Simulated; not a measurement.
# YRu2Si4EuRhAl4, r2SCAN: a self-consistent calculation at fixed positions

Program: an electronic-structure code (development build), plane waves with its own PAW datasets. The cell is a stack of two films. It was generated, and needn't be a real material.

## Input

Lengths are in Å, energies in eV and positions fractional. Keys for the starting density, mixing and convergence are left out.

```yaml
crystal:
  lattice:
    - [4.172913, -0.090753, 0.014469]
    - [1.216463, -8.052631, -0.004507]
    - [0.026343, 0.007629, 7.877589]
  atoms:
    - { symbol: "Y", position: [0.091598, 0.126436, 0.165607] }
    - { symbol: Ru, position: [0.274988, 0.728396, 0.076693] }
    - { symbol: Ru, position: [0.874094, 0.509065, 0.24816] }
    - { symbol: Si, position: [0.454027, 0.426503, 0.12085] }
    - { symbol: Si, position: [0.690133, 0.847449, 0.194987] }
    - { symbol: Eu, position: [0.725421, 0.303671, 0.518758] }
    - { symbol: Rh, position: [0.755775, 0.806783, 0.501341] }
    - { symbol: Al, position: [0.680517, 0.96601, 0.789893] }
    - { symbol: Al, position: [0.200582, 0.967193, 0.493849] }
    - { symbol: Al, position: [0.668631, 0.640369, 0.793583] }
    - { symbol: Al, position: [0.189621, 0.620256, 0.476853] }
    - { symbol: Si, position: [0.204804, 0.152764, 0.798814] }
    - { symbol: Si, position: [0.169745, 0.443781, 0.76871] }
kpoints:
  mp_grid: { grid: [5, 3, 3], shift: [0.0, 0.5, 0.5] }
magnetization:
  spin_polarized: false
scf:
  occupations: { method: fermi_dirac }
  lower_state_search: standard
hamiltonian:
  pseudopotentials: { kind: paw }
  xc: r2scan
basis:
  ecutwfc: 500
```

## Result

- Free energy: -35548.3983 eV per cell, -2734.4922 eV per atom (its zero depends on the PAW datasets)
- Valence electrons: 105
- Spin: not polarised

Electrons near each atom are the smooth valence density's integral over a sphere (radii in Å: Y 1.40, Ru 1.40, Si 1.40, Eu 1.40, Rh 1.40, Al 1.40). The spheres may overlap, only waves up to 11 Å⁻¹ are summed, and the values aren't ionic charges.

| Atom | Electrons |
|---|---|
| Y 1 | 8.83 |
| Ru 2 | 15.09 |
| Ru 3 | 15.28 |
| Si 4 | 3.51 |
| Si 5 | 3.47 |
| Eu 6 | 14.76 |
| Rh 7 | 16.64 |
| Al 8 | 2.06 |
| Al 9 | 2.20 |
| Al 10 | 2.01 |
| Al 11 | 2.42 |
| Si 12 | 3.44 |
| Si 13 | 3.34 |

Long-wave Fourier components of the smooth valence density, as its integral over the cell times exp(-iG·r), in electrons:

| h k l | d, Å | Re | Im |
|---|---|---|---|
| 0 1 0 | 8.024 | -10.5 | 10.9 |
| 0 0 1 | 7.877 | -11.5 | -22.8 |
| 0 1 -1 | 5.628 | -6.98 | -2.79 |
| 0 1 1 | 5.615 | 5.34 | 15.0 |
| 1 0 0 | 4.112 | 9.87 | 15.3 |
| 0 2 0 | 4.012 | -15.5 | 6.11 |
| 1 1 0 | 3.943 | 0.68 | -10.9 |
| 0 0 2 | 3.939 | 11.4 | -18.9 |
| 1 0 1 | 3.656 | 1.16 | -43.2 |
| 1 0 -1 | 3.635 | -0.57 | -23.2 |
| 0 2 -1 | 3.578 | 13.7 | -13.1 |
| 0 2 1 | 3.572 | 2.41 | -25.2 |
| 0 1 -2 | 3.539 | 5.29 | 10.3 |
| 1 1 1 | 3.534 | -1.40 | -4.84 |

This state isn't known to be the ground state.
